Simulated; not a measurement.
# NEr3InTe3Yb3, r2SCAN: a self-consistent calculation at fixed positions

Program: an electronic-structure code (development build), plane waves with its own PAW datasets. The cell is a stack of two films. It was generated, and needn't be a real material.

## Input

Lengths are in Å, energies in eV and positions fractional. Keys for the starting density, mixing and convergence are left out.

```yaml
crystal:
  lattice:
    - [4.638446, 0.018165, 0.023888]
    - [0.018165, 4.630862, -0.035488]
    - [0.076254, -0.113285, 14.676882]
  atoms:
    - { symbol: "N", position: [0.678821, 0.886982, 0.089084] }
    - { symbol: Er, position: [0.611687, 0.395659, 0.079202] }
    - { symbol: Er, position: [0.645887, 0.910956, 0.254023] }
    - { symbol: Er, position: [0.131305, 0.910658, 0.077402] }
    - { symbol: In, position: [0.136123, 0.40984, 0.250027] }
    - { symbol: Te, position: [0.96628, 0.188932, 0.475196] }
    - { symbol: Te, position: [0.481994, 0.722638, 0.680662] }
    - { symbol: Te, position: [0.963848, 0.178993, 0.880133] }
    - { symbol: Yb, position: [0.477307, 0.685427, 0.477304] }
    - { symbol: Yb, position: [0.999863, 0.194392, 0.676572] }
    - { symbol: Yb, position: [0.494947, 0.691894, 0.884935] }
kpoints:
  mp_grid: { grid: [4, 4, 2], shift: [0.5, 0.5, 0.0] }
magnetization:
  spin_polarized: false
scf:
  occupations: { method: fermi_dirac, width: 0.0226 }
  lower_state_search: standard
hamiltonian:
  pseudopotentials: { kind: paw }
  xc: r2scan
basis:
  ecutwfc: 500
```

## Result

- Free energy: -104700.5911 eV per cell, -9518.2356 eV per atom (its zero depends on the PAW datasets)
- Energy extrapolated to zero smearing: -104700.5279 eV per cell
- Valence electrons: 204
- k-points at the start of the run: 16
- Spin: not polarised

Electrons near each atom are the smooth valence density's integral over a sphere (radii in Å: N 1.02, Er 1.40, In 1.40, Te 1.40, Yb 1.40). The spheres may overlap, only waves up to 11 Å⁻¹ are summed, and the values aren't ionic charges.

| Atom | Electrons |
|---|---|
| N 1 | 4.90 |
| Er 2 | 20.12 |
| Er 3 | 19.96 |
| Er 4 | 20.20 |
| In 5 | 11.50 |
| Te 6 | 14.21 |
| Te 7 | 14.28 |
| Te 8 | 14.23 |
| Yb 9 | 21.99 |
| Yb 10 | 22.04 |
| Yb 11 | 22.04 |

Long-wave Fourier components of the smooth valence density, as its integral over the cell times exp(-iG·r), in electrons:

| h k l | d, Å | Re | Im |
|---|---|---|---|
| 0 0 1 | 14.675 | 14.9 | -1.52 |
| 0 0 2 | 7.338 | 8.50 | -18.7 |
| 0 0 3 | 4.892 | -12.9 | -6.90 |
| 1 0 0 | 4.638 | -15.3 | 9.54 |
| 0 1 0 | 4.630 | 10.7 | 13.2 |
| 1 0 1 | 4.436 | 2.87 | 12.5 |
| 0 1 -1 | 4.435 | -3.59 | 8.31 |
| 1 0 -1 | 4.409 | -12.5 | -4.77 |
| 0 1 1 | 4.396 | 9.49 | -1.83 |
| 0 1 -2 | 3.943 | 2.80 | 16.8 |
| 1 0 2 | 3.939 | -11.2 | -17.9 |
| 1 0 -2 | 3.902 | -8.55 | 7.91 |
| 0 1 2 | 3.889 | -23.5 | -0.87 |
| 0 0 4 | 3.669 | -1.04 | 15.6 |

This state isn't known to be the ground state.
